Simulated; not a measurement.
# ZnSiLi2, r2SCAN: a self-consistent calculation at fixed positions

Program: an electronic-structure code (development build), plane waves with its own PAW datasets. The cell is a known structure type with other elements put in, at an estimated volume. It was generated, and needn't be a real material.

## Input

Lengths are in Å, energies in eV and positions fractional. Keys for the starting density, mixing and convergence are left out.

```yaml
crystal:
  lattice:
    - [0.0, 3.056244, 3.056244]
    - [3.056244, 0.0, 3.056244]
    - [3.056244, 3.056244, 0.0]
  atoms:
    - { symbol: Zn, position: [0.75, 0.75, 0.75] }
    - { symbol: Si, position: [0.5, 0.5, 0.5] }
    - { symbol: Li, position: [0.0, 0.0, 0.0] }
    - { symbol: Li, position: [0.25, 0.25, 0.25] }
kpoints:
  mp_grid: { grid: [5, 5, 5], shift: [0.0, 0.0, 0.0] }
magnetization:
  spin_polarized: false
scf:
  occupations: { method: methfessel_paxton, width: 0.0218 }
  lower_state_search: "off"
hamiltonian:
  pseudopotentials: { kind: paw }
  xc: r2scan
basis:
  ecutwfc: 500
```

## Result

- Free energy: -4376.0765 eV per cell, -1094.0191 eV per atom (its zero depends on the PAW datasets)
- Energy extrapolated to zero smearing: -4376.0765 eV per cell
- Valence electrons: 22
- k-points at the start of the run: 10
- Spin: not polarised

Electrons near each atom are the smooth valence density's integral over a sphere (radii in Å: Zn 1.40, Si 1.40, Li 1.40). The spheres may overlap, only waves up to 11 Å⁻¹ are summed, and the values aren't ionic charges.

| Atom | Electrons |
|---|---|
| Zn 1 | 11.30 |
| Si 2 | 3.31 |
| Li 3 | 2.79 |
| Li 4 | 2.84 |

Long-wave Fourier components of the smooth valence density, as the integral over the cell of the density times exp(-iG·r), in electrons:

| h k l | d, Å | Re | Im |
|---|---|---|---|
| 0 0 1 | 3.529 | 0.36 | 7.16 |
| 0 1 0 | 3.529 | 0.36 | 7.16 |
| 1 0 0 | 3.529 | 0.36 | 7.16 |
| 1 1 1 | 3.529 | 0.36 | -7.16 |
| 0 1 1 | 3.056 | -7.40 | 0.00 |
| 1 0 1 | 3.056 | -7.40 | 0.00 |
| 1 1 0 | 3.056 | -7.40 | 0.00 |
| 0 1 -1 | 2.161 | 9.92 | 0.00 |
| 1 0 -1 | 2.161 | 9.92 | 0.00 |
| 1 1 2 | 2.161 | 9.92 | 0.00 |
| 1 2 1 | 2.161 | 9.92 | 0.00 |
| 1 -1 0 | 2.161 | 9.92 | 0.00 |
| 2 1 1 | 2.161 | 9.92 | 0.00 |
| 0 1 2 | 1.843 | 1.58 | -4.47 |

This state isn't known to be the ground state.
